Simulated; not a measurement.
# Se4Na6Au2, PBE: a self-consistent calculation at fixed positions

Program: an electronic-structure code (development build), plane waves with its own PAW datasets. The cell is a known structure type with other elements put in, then strained and with its atoms displaced. It was generated, and needn't be a real material.

## Input

Lengths are in Å, energies in eV and positions fractional. Keys for the starting density, mixing and convergence are left out.

```yaml
crystal:
  lattice:
    - [3.778338, 2.20577, 5.567466]
    - [-3.742953, 2.207963, 5.542329]
    - [0.019591, -4.451658, 5.569915]
  atoms:
    - { symbol: Se, position: [0.13584, 0.141071, 0.138915] }
    - { symbol: Se, position: [0.368362, 0.35729, 0.362046] }
    - { symbol: Se, position: [0.861364, 0.875183, 0.852445] }
    - { symbol: Se, position: [0.635616, 0.642809, 0.637291] }
    - { symbol: Na, position: [0.964985, 0.520068, 0.264415] }
    - { symbol: Na, position: [0.23863, 0.972734, 0.538444] }
    - { symbol: Na, position: [0.532191, 0.247267, 0.969975] }
    - { symbol: Na, position: [0.03834, 0.459399, 0.745268] }
    - { symbol: Na, position: [0.75882, 0.037811, 0.461486] }
    - { symbol: Na, position: [0.46751, 0.748147, 0.024162] }
    - { symbol: Au, position: [0.992055, 0.999732, 0.012794] }
    - { symbol: Au, position: [0.498924, 0.492053, 0.510202] }
kpoints:
  mp_grid: { grid: [3, 3, 3], shift: [0.0, 0.0, 0.5] }
magnetization:
  spin_polarized: false
scf:
  occupations: { method: fermi_dirac }
  lower_state_search: "off"
hamiltonian:
  pseudopotentials: { kind: paw }
  xc: pbe
basis:
  ecutwfc: 420
```

## Result

- Free energy: -57103.1685 eV per cell, -4758.5974 eV per atom (its zero depends on the PAW datasets)
- Energy extrapolated to zero smearing: -57103.1685 eV per cell
- Valence electrons: 156
- k-points at the start of the run: 14
- Spin: not polarised

Electrons near each atom are the smooth valence density's integral over a sphere (radii in Å: Se 1.40, Na 1.40, Au 1.40). The spheres may overlap, only waves up to 11 Å⁻¹ are summed, and the values aren't ionic charges.

| Atom | Electrons |
|---|---|
| Se 1 | 15.29 |
| Se 2 | 15.28 |
| Se 3 | 15.25 |
| Se 4 | 15.26 |
| Na 5 | 8.32 |
| Na 6 | 8.33 |
| Na 7 | 8.33 |
| Na 8 | 8.31 |
| Na 9 | 8.35 |
| Na 10 | 8.31 |
| Au 11 | 18.12 |
| Au 12 | 18.12 |

Long-wave Fourier components of the smooth valence density, as its integral over the cell times exp(-iG·r), in electrons:

| h k l | d, Å | Re | Im |
|---|---|---|---|
| 0 0 1 | 6.194 | -1.57 | 0.51 |
| 1 0 0 | 6.102 | 0.41 | 0.97 |
| 0 1 0 | 6.080 | 1.40 | -3.35 |
| 1 1 1 | 5.560 | 0.43 | -0.20 |
| 1 1 0 | 5.192 | 15.4 | 1.04 |
| 1 0 1 | 5.171 | 12.6 | -1.94 |
| 0 1 1 | 5.141 | 12.9 | -0.65 |
| 0 1 -1 | 3.824 | 60.3 | 1.00 |
| 1 0 -1 | 3.822 | 55.7 | 2.11 |
| 1 -1 0 | 3.761 | 59.0 | 2.20 |
| 1 1 2 | 3.541 | -10.0 | -2.64 |
| 2 1 1 | 3.523 | -11.6 | 0.57 |
| 1 2 1 | 3.505 | -11.2 | 2.62 |
| 1 1 -1 | 3.262 | 0.86 | -0.50 |

This state isn't known to be the ground state.
